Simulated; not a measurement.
# SbCa3, r2SCAN: a self-consistent calculation at fixed positions

Program: an electronic-structure code (development build), plane waves with its own PAW datasets. The cell is a known structure type with other elements put in, at an estimated volume. It was generated, and needn't be a real material.

## Input

Lengths are in Å, energies in eV and positions fractional. Keys for the starting density, mixing and convergence are left out.

```yaml
crystal:
  lattice:
    - [4.819914, 0.0, 0.0]
    - [0.0, 4.819914, 0.0]
    - [0.0, 0.0, 4.819914]
  atoms:
    - { symbol: Sb, position: [0.0, 0.0, 0.0] }
    - { symbol: Ca, position: [0.0, 0.5, 0.5] }
    - { symbol: Ca, position: [0.5, 0.0, 0.5] }
    - { symbol: Ca, position: [0.5, 0.5, 0.0] }
kpoints:
  mp_grid: { grid: [4, 4, 4], shift: [0.0, 0.0, 0.0] }
magnetization:
  spin_polarized: false
scf:
  occupations: { method: fermi_dirac, width: 0.029 }
  lower_state_search: "off"
hamiltonian:
  pseudopotentials: { kind: paw }
  xc: r2scan
basis:
  ecutwfc: 500
```

## Result

- Free energy: -11966.4652 eV per cell, -2991.6163 eV per atom (its zero depends on the PAW datasets)
- Energy extrapolated to zero smearing: -11966.4623 eV per cell
- Valence electrons: 45
- k-points at the start of the run: 10
- Spin: not polarised

Electrons near each atom are the smooth valence density's integral over a sphere (radii in Å: Sb 1.40, Ca 1.40). The spheres may overlap, only waves up to 11 Å⁻¹ are summed, and the values aren't ionic charges.

| Atom | Electrons |
|---|---|
| Sb 1 | 13.19 |
| Ca 2 | 8.49 |
| Ca 3 | 8.49 |
| Ca 4 | 8.49 |

Long-wave Fourier components of the smooth valence density, as its integral over the cell times exp(-iG·r), in electrons:

| h k l | d, Å | Re | Im |
|---|---|---|---|
| 0 0 1 | 4.820 | 4.31 | 0.00 |
| 0 1 0 | 4.820 | 4.31 | 0.00 |
| 1 0 0 | 4.820 | 4.31 | 0.00 |
| 0 1 1 | 3.408 | 3.87 | 0.00 |
| 0 1 -1 | 3.408 | 3.87 | 0.00 |
| 1 0 1 | 3.408 | 3.87 | 0.00 |
| 1 0 -1 | 3.408 | 3.87 | 0.00 |
| 1 1 0 | 3.408 | 3.87 | 0.00 |
| 1 -1 0 | 3.408 | 3.87 | 0.00 |
| 1 1 1 | 2.783 | 23.9 | 0.00 |
| 1 1 -1 | 2.783 | 23.9 | 0.00 |
| 1 -1 1 | 2.783 | 23.9 | 0.00 |
| 1 -1 -1 | 2.783 | 23.9 | 0.00 |
| 0 0 2 | 2.410 | 20.9 | 0.00 |

This state isn't known to be the ground state.
